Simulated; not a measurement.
# Sb2Pd2, PBE: a self-consistent calculation at fixed positions

Program: an electronic-structure code (development build), plane waves with its own PAW datasets. The cell is strained, with displaced atoms. It was generated, and needn't be a real material.

## Input

Lengths are in Å, energies in eV and positions fractional. Keys for the starting density, mixing and convergence are left out.

```yaml
crystal:
  lattice:
    - [2.024937, 3.4271, -0.027856]
    - [-2.094882, 3.467483, -0.070741]
    - [0.058595, -0.077779, 5.48353]
  atoms:
    - { symbol: Sb, position: [0.312104, 0.359818, 0.259766] }
    - { symbol: Sb, position: [0.637174, 0.686566, 0.756815] }
    - { symbol: Pd, position: [0.042362, 0.969464, 0.989865] }
    - { symbol: Pd, position: [0.993859, 0.024976, 0.500318] }
kpoints:
  mp_grid: { grid: [5, 5, 4], shift: [0.5, 0.5, 0.0] }
magnetization:
  spin_polarized: false
scf:
  occupations: { method: fermi_dirac }
  lower_state_search: "off"
hamiltonian:
  pseudopotentials: { kind: paw }
  xc: pbe
basis:
  ecutwfc: 420
```

## Result

- Free energy: -26915.8991 eV per cell, -6728.9748 eV per atom (its zero depends on the PAW datasets)
- Energy extrapolated to zero smearing: -26915.8717 eV per cell
- Valence electrons: 66
- k-points at the start of the run: 51
- Spin: not polarised

Electrons near each atom are the smooth valence density's integral over a sphere (radii in Å: Sb 1.40, Pd 1.40). The spheres may overlap, only waves up to 11 Å⁻¹ are summed, and the values aren't ionic charges.

| Atom | Electrons |
|---|---|
| Sb 1 | 13.19 |
| Sb 2 | 13.26 |
| Pd 3 | 17.61 |
| Pd 4 | 17.57 |

Long-wave Fourier components of the smooth valence density, as its integral over the cell times exp(-iG·r), in electrons:

| h k l | d, Å | Re | Im |
|---|---|---|---|
| 0 0 1 | 5.481 | -0.26 | 1.04 |
| 0 1 0 | 3.566 | 15.5 | 1.98 |
| 1 0 0 | 3.505 | 15.2 | -4.59 |
| 1 1 0 | 3.446 | 16.5 | -2.60 |
| 0 1 -1 | 3.034 | 15.3 | 1.92 |
| 1 0 1 | 2.957 | -14.9 | -4.34 |
| 1 1 -1 | 2.955 | -15.4 | -1.26 |
| 1 0 -1 | 2.949 | 14.0 | -1.10 |
| 0 1 1 | 2.946 | -14.7 | 7.66 |
| 1 1 1 | 2.881 | 15.3 | 0.65 |
| 0 0 2 | 2.740 | 5.26 | 3.06 |
| 0 1 -2 | 2.208 | 23.4 | -1.03 |
| 1 1 -2 | 2.175 | 22.5 | -1.91 |
| 1 0 2 | 2.162 | 23.3 | -0.51 |

This state isn't known to be the ground state.
